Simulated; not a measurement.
# Sr2Se2Br2, PBEsol: a self-consistent calculation at fixed positions

Program: an electronic-structure code (development build), plane waves with its own PAW datasets. The cell is a known structure type with other elements put in, at an estimated volume, with no exact symmetry. It was generated, and needn't be a real material.

## Input

Lengths are in Å, energies in eV and positions fractional. Keys for the starting density, mixing and convergence are left out.

```yaml
crystal:
  lattice:
    - [4.51878229, 0.07050424, 0.06442319]
    - [0.07050424, 4.5203227, -0.03630089]
    - [0.10864173, -0.06121644, 7.8727194]
  atoms:
    - { symbol: Sr, position: [0.242022, 0.274845, 0.172309] }
    - { symbol: Sr, position: [0.759794, 0.675821, 0.841355] }
    - { symbol: Se, position: [0.753182, 0.241915, 0.031001] }
    - { symbol: Se, position: [0.301166, 0.759296, 0.01219] }
    - { symbol: Br, position: [0.203858, 0.139524, 0.647318] }
    - { symbol: Br, position: [0.793022, 0.802223, 0.332593] }
kpoints:
  mp_grid: { grid: [4, 4, 3], shift: [0.0, 0.0, 0.0] }
magnetization:
  spin_polarized: false
scf:
  occupations: { method: fermi_dirac }
  lower_state_search: "off"
hamiltonian:
  pseudopotentials: { kind: paw }
  xc: pbesol
basis:
  ecutwfc: 420
```

## Result

- Free energy: -23309.4940 eV per cell, -3884.9157 eV per atom (its zero depends on the PAW datasets)
- Energy extrapolated to zero smearing: -23309.4039 eV per cell
- Valence electrons: 66
- k-points at the start of the run: 26
- Spin: not polarised

Electrons near each atom are the smooth valence density's integral over a sphere (radii in Å: Sr 1.40, Se 1.40, Br 1.40). The spheres may overlap, only waves up to 11 Å⁻¹ are summed, and the values aren't ionic charges.

| Atom | Electrons |
|---|---|
| Sr 1 | 8.50 |
| Sr 2 | 8.38 |
| Se 3 | 15.33 |
| Se 4 | 15.30 |
| Br 5 | 5.99 |
| Br 6 | 6.00 |

Long-wave Fourier components of the smooth valence density, as its integral over the cell times exp(-iG·r), in electrons:

| h k l | d, Å | Re | Im |
|---|---|---|---|
| 0 0 1 | 7.870 | 31.7 | -4.86 |
| 0 1 0 | 4.518 | 2.00 | 0.17 |
| 1 0 0 | 4.516 | -0.50 | 0.63 |
| 1 0 1 | 3.966 | -6.82 | 1.59 |
| 0 1 -1 | 3.946 | 2.26 | 0.91 |
| 0 0 2 | 3.935 | 15.1 | -6.67 |
| 0 1 1 | 3.891 | -8.12 | -0.36 |
| 1 0 -1 | 3.869 | -2.55 | 0.98 |
| 1 1 0 | 3.246 | 7.93 | -6.25 |
| 1 -1 0 | 3.145 | -7.20 | 1.23 |
| 1 1 1 | 3.010 | 23.5 | -5.51 |
| 1 0 2 | 3.009 | -14.8 | 0.30 |
| 0 1 -2 | 2.992 | 15.9 | 3.37 |
| 1 1 -1 | 2.991 | 13.5 | -2.26 |

This state isn't known to be the ground state.
